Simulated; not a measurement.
# Ca2C4Cr2, a composed functional +U: a self-consistent calculation at fixed positions

Program: an electronic-structure code (development build), plane waves with its own PAW datasets. The cell is a known structure type with other elements put in, at an estimated volume. It was generated, and needn't be a real material.

## Input

Lengths are in Å, energies in eV and positions fractional. Keys for the starting density, mixing and convergence are left out.

```yaml
crystal:
  lattice:
    - [3.245254, 0.0, 0.0]
    - [-1.622627, 2.810473, 0.0]
    - [0.0, 0.0, 12.439777]
  atoms:
    - { symbol: Ca, position: [0.3333, 0.6667, 0.25] }
    - { symbol: Ca, position: [0.6666, 0.3333, 0.75] }
    - { symbol: C, position: [0.3333, 0.6667, 0.0881] }
    - { symbol: C, position: [0.6666, 0.3333, 0.5881] }
    - { symbol: C, position: [0.3333, 0.6667, 0.4119] }
    - { symbol: C, position: [0.6667, 0.3334, 0.9119] }
    - { symbol: Cr, position: [0.0, 0.0, 0.0] }
    - { symbol: Cr, position: [0.0, 0.0, 0.5] }
kpoints:
  mp_grid: { grid: [6, 6, 2], shift: [0.0, 0.0, 0.5] }
magnetization:
  spin_polarized: false
scf:
  occupations: { method: fermi_dirac, width: 0.0132 }
  lower_state_search: "off"
hamiltonian:
  pseudopotentials: { kind: paw }
  xc:
    exchange: { pbe: { weight: 1.0, kappa: 0.493, mu: 0.2513 } }
    correlation: lda
  hubbard:
    projectors: all-electron-ortho-atomic
    sites: [{ species: Cr, l: d, u: 7.51, j: 0.63 }]
total_charge: -2
basis:
  ecutwfc: 420
```

## Result

- Free energy: -11472.1349 eV per cell, -1434.0169 eV per atom (its zero depends on the PAW datasets)
- Energy extrapolated to zero smearing: -11472.1332 eV per cell
- Valence electrons: 66
- k-points at the start of the run: 36
- Spin: not polarised

Electrons near each atom are the smooth valence density's integral over a sphere (radii in Å: Ca 1.40, C 1.06, Cr 1.40). The spheres may overlap, only waves up to 11 Å⁻¹ are summed, and the values aren't ionic charges.

| Atom | Electrons |
|---|---|
| Ca 1 | 9.37 |
| Ca 2 | 9.37 |
| C 3 | 3.82 |
| C 4 | 3.82 |
| C 5 | 3.82 |
| C 6 | 3.82 |
| Cr 7 | 13.73 |
| Cr 8 | 13.73 |

Eigenvalues of the Hubbard occupation matrices (for one spin):

- Cr 7 3d: 0.10 0.10 0.63 0.64 0.93
- Cr 8 3d: 0.10 0.10 0.63 0.63 0.93

Long-wave Fourier components of the smooth valence density, as its integral over the cell times exp(-iG·r), in electrons:

| h k l | d, Å | Re | Im |
|---|---|---|---|
| 0 0 2 | 6.220 | 14.7 | 0.00 |
| 0 0 4 | 3.110 | 24.0 | 0.00 |
| 0 1 0 | 2.811 | 8.05 | 0.00 |
| 1 0 0 | 2.811 | 8.04 | 0.00 |
| 1 -1 0 | 2.811 | 8.04 | 0.00 |
| 0 1 1 | 2.741 | 13.4 | 0.00 |
| 0 1 -1 | 2.741 | -13.4 | 0.00 |
| 1 0 1 | 2.741 | -13.4 | 0.00 |
| 1 0 -1 | 2.741 | 13.4 | 0.00 |
| 1 -1 1 | 2.741 | 13.4 | 0.00 |
| 1 -1 -1 | 2.741 | -13.4 | 0.00 |
| 0 1 2 | 2.561 | 20.0 | 0.00 |
| 0 1 -2 | 2.561 | 20.0 | 0.00 |
| 1 0 2 | 2.561 | 20.0 | 0.00 |

This state isn't known to be the ground state.
